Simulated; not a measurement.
# Er2Ge4Rh4, PBE: a self-consistent calculation at fixed positions

Program: an electronic-structure code (development build), plane waves with its own PAW datasets. The cell is a known structure type with other elements put in, at an estimated volume. It was generated, and needn't be a real material.

## Input

Lengths are in Å, energies in eV and positions fractional. Keys for the starting density, mixing and convergence are left out.

```yaml
crystal:
  lattice:
    - [0.0, 4.18046353, 0.0]
    - [4.18046353, 0.0, 0.0]
    - [4.18046253, 4.18046253, -9.82304331]
  atoms:
    - { symbol: Er, position: [0.0, 0.0, 0.0], spin: 3.0 }
    - { symbol: Er, position: [0.0, 0.0, 0.5], spin: 3.0 }
    - { symbol: Ge, position: [0.375, 0.375, 0.125] }
    - { symbol: Ge, position: [0.375, 0.375, 0.625] }
    - { symbol: Ge, position: [0.625, 0.625, 0.375] }
    - { symbol: Ge, position: [0.625, 0.625, 0.875] }
    - { symbol: Rh, position: [0.75, 0.25, 0.25], spin: 1.0 }
    - { symbol: Rh, position: [0.75, 0.25, 0.75], spin: 1.0 }
    - { symbol: Rh, position: [0.25, 0.75, 0.25], spin: 1.0 }
    - { symbol: Rh, position: [0.25, 0.75, 0.75], spin: 1.0 }
kpoints:
  mp_grid: { grid: [5, 5, 2], shift: [0.5, 0.5, 0.0] }
magnetization:
  spin_polarized: true
scf:
  occupations: { method: fermi_dirac }
hamiltonian:
  pseudopotentials: { kind: paw }
  xc: pbe
basis:
  ecutwfc: 420
```

## Result

- Free energy: -66974.2754 eV per cell, -6697.4275 eV per atom (its zero depends on the PAW datasets)
- Energy extrapolated to zero smearing: -66974.0833 eV per cell
- Valence electrons: 168
- k-points at the start of the run: 26 (the crystal's symmetry wasn't imposed)
- Spin: collinear
- Total spin moment of the cell: about 5.0 μB

Electrons near each atom are the smooth valence density's integral over a sphere (radii in Å: Er 1.40, Ge 1.40, Rh 1.40). The spheres may overlap, only waves up to 11 Å⁻¹ are summed, and the values aren't ionic charges. The spin moments are the program's own, from other spheres that don't overlap.

| Atom | Electrons | Spin moment, μB |
|---|---|---|
| Er 1 | 19.92 | 2.54 |
| Er 2 | 19.92 | 2.54 |
| Ge 3 | 13.52 | 0.00 |
| Ge 4 | 13.52 | 0.00 |
| Ge 5 | 13.52 | 0.00 |
| Ge 6 | 13.52 | 0.00 |
| Rh 7 | 16.58 | 0.00 |
| Rh 8 | 16.58 | 0.01 |
| Rh 9 | 16.58 | 0.01 |
| Rh 10 | 16.58 | 0.00 |

Long-wave Fourier components of the smooth valence density, as its integral over the cell times exp(-iG·r), in electrons:

| h k l | d, Å | Re | Im |
|---|---|---|---|
| 0 0 2 | 4.912 | -20.1 | 0.00 |
| 0 1 0 | 3.847 | 2.28 | 0.00 |
| 1 0 0 | 3.847 | 2.28 | 0.00 |
| 0 1 2 | 3.847 | 2.28 | 0.00 |
| 1 0 2 | 3.847 | 2.28 | 0.00 |
| 1 -1 0 | 2.956 | 24.6 | 0.00 |
| 1 1 2 | 2.956 | 24.6 | 0.00 |
| 0 1 -2 | 2.578 | 50.8 | 0.00 |
| 1 0 -2 | 2.578 | 50.8 | 0.00 |
| 0 1 4 | 2.578 | 50.8 | 0.00 |
| 1 0 4 | 2.578 | 50.8 | 0.00 |
| 1 1 0 | 2.533 | 61.9 | 0.00 |
| 1 -1 2 | 2.533 | 62.0 | 0.00 |
| 1 -1 -2 | 2.533 | 62.0 | 0.00 |

This state isn't known to be the ground state. An open f shell has many self-consistent states, and a run often ends in a higher one.
